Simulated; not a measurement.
# Pb2Ir2Br2O2, HSE06: a self-consistent calculation at fixed positions

Program: an electronic-structure code (development build), plane waves with its own PAW datasets. The cell is a known structure type with other elements put in, then strained and with its atoms displaced. It was generated, and needn't be a real material.

## Input

Lengths are in Å, energies in eV and positions fractional. Keys for the starting density, mixing and convergence are left out.

```yaml
crystal:
  lattice:
    - [3.981929, -0.054088, 0.035532]
    - [-0.054088, 3.815283, 0.209678]
    - [0.098803, 0.583053, 10.574312]
  atoms:
    - { symbol: Pb, position: [0.204299, 0.222137, 0.879906] }
    - { symbol: Pb, position: [0.780298, 0.687291, 0.103241] }
    - { symbol: Ir, position: [0.300551, 0.222305, 0.350866] }
    - { symbol: Ir, position: [0.652735, 0.74502, 0.699237] }
    - { symbol: Br, position: [0.229035, 0.182728, 0.613259] }
    - { symbol: Br, position: [0.761709, 0.721996, 0.412776] }
    - { symbol: O, position: [0.729905, 0.21382, 0.989155] }
    - { symbol: O, position: [0.262275, 0.784434, 0.992396] }
kpoints:
  mp_grid: { grid: [3, 3, 1], shift: [0, 0, 0] }
magnetization:
  spin_polarized: false
scf:
  occupations: { method: fermi_dirac }
hamiltonian:
  pseudopotentials: { kind: paw }
  xc: hse06
basis:
  ecutwfc: 420
```

## Result

The hybrid ran on the mesh above. Its free energy and density were then corrected to a 5×5×2 mesh, by adding the change that a PBE run showed between the two meshes.

- Free energy: -54388.7954 eV per cell, -6798.5994 eV per atom (its zero depends on the PAW datasets)
- Valence electrons: 88
- k-points at the start of the run: 5
- Spin: not polarised

Electrons near each atom are the smooth valence density's integral over a sphere (radii in Å: Pb 1.40, Ir 1.40, Br 1.40, O 0.95). The spheres may overlap, only waves up to 11 Å⁻¹ are summed, and the values aren't ionic charges.

| Atom | Electrons |
|---|---|
| Pb 1 | 12.16 |
| Pb 2 | 11.99 |
| Ir 3 | 15.57 |
| Ir 4 | 15.65 |
| Br 5 | 6.10 |
| Br 6 | 6.02 |
| O 7 | 5.70 |
| O 8 | 5.76 |

Long-wave Fourier components of the smooth valence density, as its integral over the cell times exp(-iG·r), in electrons:

| h k l | d, Å | Re | Im |
|---|---|---|---|
| 0 0 1 | 10.525 | 6.65 | 4.93 |
| 0 0 2 | 5.262 | 2.14 | 6.25 |
| 1 0 0 | 3.980 | -6.87 | -1.30 |
| 0 1 0 | 3.797 | 2.90 | 0.04 |
| 1 0 1 | 3.748 | 3.31 | 1.28 |
| 0 1 1 | 3.704 | -6.37 | 5.49 |
| 1 0 -1 | 3.698 | 8.47 | 6.68 |
| 0 0 3 | 3.508 | 23.1 | -10.5 |
| 0 1 -1 | 3.452 | 4.15 | 0.22 |
| 0 1 2 | 3.254 | 27.1 | 1.89 |
| 1 0 2 | 3.206 | 29.7 | -0.50 |
| 1 0 -2 | 3.143 | -18.1 | -2.34 |
| 0 1 -2 | 2.930 | -23.2 | -7.24 |
| 1 -1 0 | 2.788 | 24.6 | -3.65 |

This state isn't known to be the ground state.
